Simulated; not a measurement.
# Be4Au, r2SCAN: a self-consistent calculation at fixed positions

Program: an electronic-structure code (development build), plane waves with its own PAW datasets. The cell is a crystal's, with a point defect. It was generated, and needn't be a real material.

## Input

Lengths are in Å, energies in eV and positions fractional. Keys for the starting density, mixing and convergence are left out.

```yaml
crystal:
  lattice:
    - [0.027566, 3.167726, 3.165203]
    - [2.953516, 0.113625, 3.079144]
    - [3.076426, 3.204577, -0.009285]
  atoms:
    - { symbol: Be, position: [0.651051, 0.604998, 0.611444] }
    - { symbol: Be, position: [0.120802, 0.665249, 0.611259] }
    - { symbol: Be, position: [0.654479, 0.086914, 0.661798] }
    - { symbol: Au, position: [0.0614, 0.991388, 0.980352] }
    - { symbol: Be, position: [0.264329, 0.250569, 0.251893] }
kpoints:
  mp_grid: { grid: [5, 5, 5], shift: [0.0, 0.0, 0.0] }
magnetization:
  spin_polarized: false
scf:
  occupations: { method: fermi_dirac }
  lower_state_search: "off"
hamiltonian:
  pseudopotentials: { kind: paw }
  xc: r2scan
basis:
  ecutwfc: 500
```

## Result

- Free energy: -13535.7411 eV per cell, -2707.1482 eV per atom (its zero depends on the PAW datasets)
- Energy extrapolated to zero smearing: -13535.7157 eV per cell
- Valence electrons: 27
- k-points at the start of the run: 63
- Spin: not polarised

Electrons near each atom are the smooth valence density's integral over a sphere (radii in Å: Be 1.31, Au 1.40). The spheres may overlap, only waves up to 11 Å⁻¹ are summed, and the values aren't ionic charges.

| Atom | Electrons |
|---|---|
| Be 1 | 2.08 |
| Be 2 | 2.15 |
| Be 3 | 2.17 |
| Au 4 | 18.02 |
| Be 5 | 1.67 |

Long-wave Fourier components of the smooth valence density, as its integral over the cell times exp(-iG·r), in electrons:

| h k l | d, Å | Re | Im |
|---|---|---|---|
| 0 0 1 | 3.628 | 11.6 | 2.76 |
| 1 1 1 | 3.609 | 12.3 | -2.41 |
| 1 0 0 | 3.566 | 11.9 | -4.93 |
| 0 1 0 | 3.436 | 12.6 | 0.81 |
| 1 0 1 | 3.126 | 10.7 | -3.68 |
| 1 1 0 | 3.125 | 11.0 | -3.29 |
| 0 1 1 | 2.997 | 11.0 | 1.56 |
| 2 1 1 | 2.239 | 6.96 | -4.75 |
| 1 1 2 | 2.219 | 8.44 | -0.78 |
| 1 0 -1 | 2.199 | 7.28 | -4.01 |
| 0 1 -1 | 2.182 | 8.18 | -0.67 |
| 1 2 1 | 2.129 | 7.71 | -1.25 |
| 1 -1 0 | 2.112 | 6.99 | -3.30 |
| 2 1 2 | 1.912 | 5.74 | -2.85 |

This state isn't known to be the ground state.
